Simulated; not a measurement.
# SbLa, r2SCAN: a self-consistent calculation at fixed positions

Program: an electronic-structure code (development build), plane waves with its own PAW datasets. The cell is a known structure type with other elements put in, then strained and with its atoms displaced. It was generated, and needn't be a real material.

## Input

Lengths are in Å, energies in eV and positions fractional. Keys for the starting density, mixing and convergence are left out.

```yaml
crystal:
  lattice:
    - [0.00877, 3.028757, 3.03378]
    - [3.023904, 0.01251, 3.03004]
    - [3.02715, 3.028263, 0.009264]
  atoms:
    - { symbol: Sb, position: [0.526777, 0.45676, 0.485686] }
    - { symbol: La, position: [0.018592, 0.969121, 0.989475] }
kpoints:
  mp_grid: { grid: [5, 5, 5], shift: [0.5, 0.5, 0.5] }
magnetization:
  spin_polarized: false
scf:
  occupations: { method: fermi_dirac }
  lower_state_search: "off"
hamiltonian:
  pseudopotentials: { kind: paw }
  xc: r2scan
basis:
  ecutwfc: 500
```

## Result

- Free energy: -12765.9917 eV per cell, -6382.9959 eV per atom (its zero depends on the PAW datasets)
- Energy extrapolated to zero smearing: -12765.9869 eV per cell
- Valence electrons: 26
- k-points at the start of the run: 63
- Spin: not polarised

Electrons near each atom are the smooth valence density's integral over a sphere (radii in Å: Sb 1.40, La 1.40). The spheres may overlap, only waves up to 11 Å⁻¹ are summed, and the values aren't ionic charges.

| Atom | Electrons |
|---|---|
| Sb 1 | 13.51 |
| La 2 | 8.35 |

Long-wave Fourier components of the smooth valence density, as its integral over the cell times exp(-iG·r), in electrons:

| h k l | d, Å | Re | Im |
|---|---|---|---|
| 1 1 1 | 3.503 | -4.90 | -1.22 |
| 1 0 0 | 3.490 | -4.93 | 1.10 |
| 0 0 1 | 3.489 | -5.01 | -0.57 |
| 0 1 0 | 3.484 | -4.76 | -1.74 |
| 1 1 0 | 3.027 | 13.0 | 1.25 |
| 1 0 1 | 3.022 | 13.0 | -0.91 |
| 0 1 1 | 3.021 | 12.3 | 4.23 |
| 2 1 1 | 2.143 | 8.11 | 0.21 |
| 1 1 2 | 2.141 | 7.80 | 2.13 |
| 1 2 1 | 2.140 | 7.32 | 3.41 |
| 1 0 -1 | 2.136 | 7.81 | -1.92 |
| 0 1 -1 | 2.134 | 7.92 | 1.36 |
| 1 -1 0 | 2.132 | 7.35 | -3.20 |
| 2 2 1 | 1.829 | -3.99 | -1.30 |

This state isn't known to be the ground state.
